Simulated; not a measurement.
# O7Re2Mg2, r2SCAN: a self-consistent calculation at fixed positions

Program: an electronic-structure code (development build), plane waves with its own PAW datasets. The cell is disordered. It was generated, and needn't be a real material.

## Input

Lengths are in Å, energies in eV and positions fractional. Keys for the starting density, mixing and convergence are left out.

```yaml
crystal:
  lattice:
    - [4.487803, 0.445262, -0.389184]
    - [-0.973362, 5.270474, 0.454112]
    - [-0.376129, 0.35159, 4.89097]
  atoms:
    - { symbol: O, position: [0.396758, 0.293235, 0.984287] }
    - { symbol: O, position: [0.471271, 0.581428, 0.099977] }
    - { symbol: O, position: [0.843469, 0.528097, 0.373738] }
    - { symbol: O, position: [0.329295, 0.981884, 0.20452] }
    - { symbol: Re, position: [0.948679, 0.474126, 0.850085] }
    - { symbol: Re, position: [0.808456, 0.097777, 0.489557] }
    - { symbol: O, position: [0.874554, 0.857547, 0.959109] }
    - { symbol: O, position: [0.128051, 0.69304, 0.207567] }
    - { symbol: O, position: [0.69762, 0.109001, 0.020141] }
    - { symbol: Mg, position: [0.39008, 0.430078, 0.53172] }
    - { symbol: Mg, position: [0.334372, 0.90329, 0.774236] }
kpoints:
  mp_grid: { grid: [4, 4, 4], shift: [0.0, 0.0, 0.5] }
magnetization:
  spin_polarized: false
scf:
  occupations: { method: cold, width: 0.1798 }
  lower_state_search: "off"
hamiltonian:
  pseudopotentials: { kind: paw }
  xc: r2scan
total_charge: 1
basis:
  ecutwfc: 500
```

## Result

- Free energy: -29577.1459 eV per cell, -2688.8314 eV per atom (its zero depends on the PAW datasets)
- Energy extrapolated to zero smearing: -29577.1495 eV per cell
- Valence electrons: 91
- k-points at the start of the run: 32
- Spin: not polarised

Electrons near each atom are the smooth valence density's integral over a sphere (radii in Å: O 0.95, Re 1.40, Mg 1.40). The spheres may overlap, only waves up to 11 Å⁻¹ are summed, and the values aren't ionic charges.

| Atom | Electrons |
|---|---|
| O 1 | 5.49 |
| O 2 | 5.45 |
| O 3 | 5.49 |
| O 4 | 5.43 |
| Re 5 | 13.25 |
| Re 6 | 13.18 |
| O 7 | 5.50 |
| O 8 | 5.51 |
| O 9 | 5.53 |
| Mg 10 | 9.18 |
| Mg 11 | 9.18 |

Long-wave Fourier components of the smooth valence density, as its integral over the cell times exp(-iG·r), in electrons:

| h k l | d, Å | Re | Im |
|---|---|---|---|
| 0 1 0 | 5.291 | -3.11 | -2.85 |
| 0 0 1 | 4.799 | 7.16 | 2.83 |
| 1 0 0 | 4.463 | 0.71 | 2.01 |
| 0 1 1 | 3.869 | 3.45 | 7.05 |
| 1 -1 0 | 3.528 | -12.0 | -1.62 |
| 1 0 -1 | 3.527 | -1.04 | -6.76 |
| 0 1 -1 | 3.307 | -2.17 | 7.04 |
| 1 1 0 | 3.305 | 4.08 | 8.06 |
| 1 -1 -1 | 3.191 | -2.79 | -3.92 |
| 1 0 1 | 3.059 | 0.30 | -1.10 |
| 1 1 -1 | 2.731 | -12.5 | 4.50 |
| 1 1 1 | 2.713 | -3.60 | -6.36 |
| 0 2 0 | 2.645 | 18.9 | 2.51 |
| 1 -1 1 | 2.588 | -5.16 | -10.2 |

This state isn't known to be the ground state.
